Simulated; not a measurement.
# F6CoSn, a composed functional: a self-consistent calculation at fixed positions

Program: an electronic-structure code (development build), plane waves with its own PAW datasets. The cell is strained, with displaced atoms. It was generated, and needn't be a real material.

## Input

Lengths are in Å, energies in eV and positions fractional. Keys for the starting density, mixing and convergence are left out.

```yaml
crystal:
  lattice:
    - [5.089741, 0.101428, -0.062059]
    - [-2.457031, 4.637038, 0.089016]
    - [-0.11387, -3.065489, 4.719183]
  atoms:
    - { symbol: F, position: [0.408697, 0.204208, 0.234043] }
    - { symbol: F, position: [0.022444, 0.447255, 0.252358] }
    - { symbol: F, position: [0.808188, 0.821717, 0.250779] }
    - { symbol: F, position: [0.594786, 0.791067, 0.786733] }
    - { symbol: F, position: [0.979206, 0.566623, 0.749268] }
    - { symbol: F, position: [0.200739, 0.201633, 0.76368] }
    - { symbol: Co, position: [0.499612, 0.028503, 0.504972] }
    - { symbol: Sn, position: [0.00498, 0.002268, 0.00101] }
kpoints:
  mp_grid: { grid: [4, 5, 4], shift: [0.0, 0.5, 0.5] }
magnetization:
  spin_polarized: false
scf:
  occupations: { method: cold, width: 0.0304 }
  lower_state_search: "off"
hamiltonian:
  pseudopotentials: { kind: paw }
  xc: { exchange: r2scan, correlation: pbesol }
basis:
  ecutwfc: 500
```

## Result

- Free energy: -16048.8981 eV per cell, -2006.1123 eV per atom (its zero depends on the PAW datasets)
- Energy extrapolated to zero smearing: -16048.8946 eV per cell
- Valence electrons: 73
- k-points at the start of the run: 40
- Spin: not polarised

Electrons near each atom are the smooth valence density's integral over a sphere (radii in Å: F 0.96, Co 1.39, Sn 1.40). The spheres may overlap, only waves up to 11 Å⁻¹ are summed, and the values aren't ionic charges.

| Atom | Electrons |
|---|---|
| F 1 | 6.77 |
| F 2 | 6.70 |
| F 3 | 6.70 |
| F 4 | 6.78 |
| F 5 | 6.72 |
| F 6 | 6.70 |
| Co 7 | 15.39 |
| Sn 8 | 12.79 |

Long-wave Fourier components of the smooth valence density, as the integral over the cell of the density times exp(-iG·r), in electrons:

| h k l | d, Å | Re | Im |
|---|---|---|---|
| 0 0 1 | 4.756 | -1.43 | 0.20 |
| 0 1 -1 | 4.417 | 1.84 | 3.17 |
| 1 0 0 | 4.319 | 2.16 | -0.39 |
| 1 -1 0 | 4.243 | 1.62 | -2.63 |
| 0 1 0 | 3.962 | 19.4 | -2.34 |
| 1 0 -1 | 3.849 | 18.1 | 0.33 |
| 1 -1 1 | 3.689 | 18.7 | 3.00 |
| 1 -1 -1 | 2.816 | 24.7 | 2.65 |
| 0 1 -2 | 2.803 | 25.2 | -1.75 |
| 1 0 1 | 2.793 | 20.8 | -0.80 |
| 1 1 -1 | 2.709 | 6.52 | -2.26 |
| 1 -2 1 | 2.616 | 3.20 | 2.22 |
| 2 -1 0 | 2.543 | 5.40 | 1.84 |
| 0 1 1 | 2.465 | -7.38 | 1.73 |

This state isn't known to be the ground state. Spin polarisation was switched off, and a magnetic state may lie much lower.
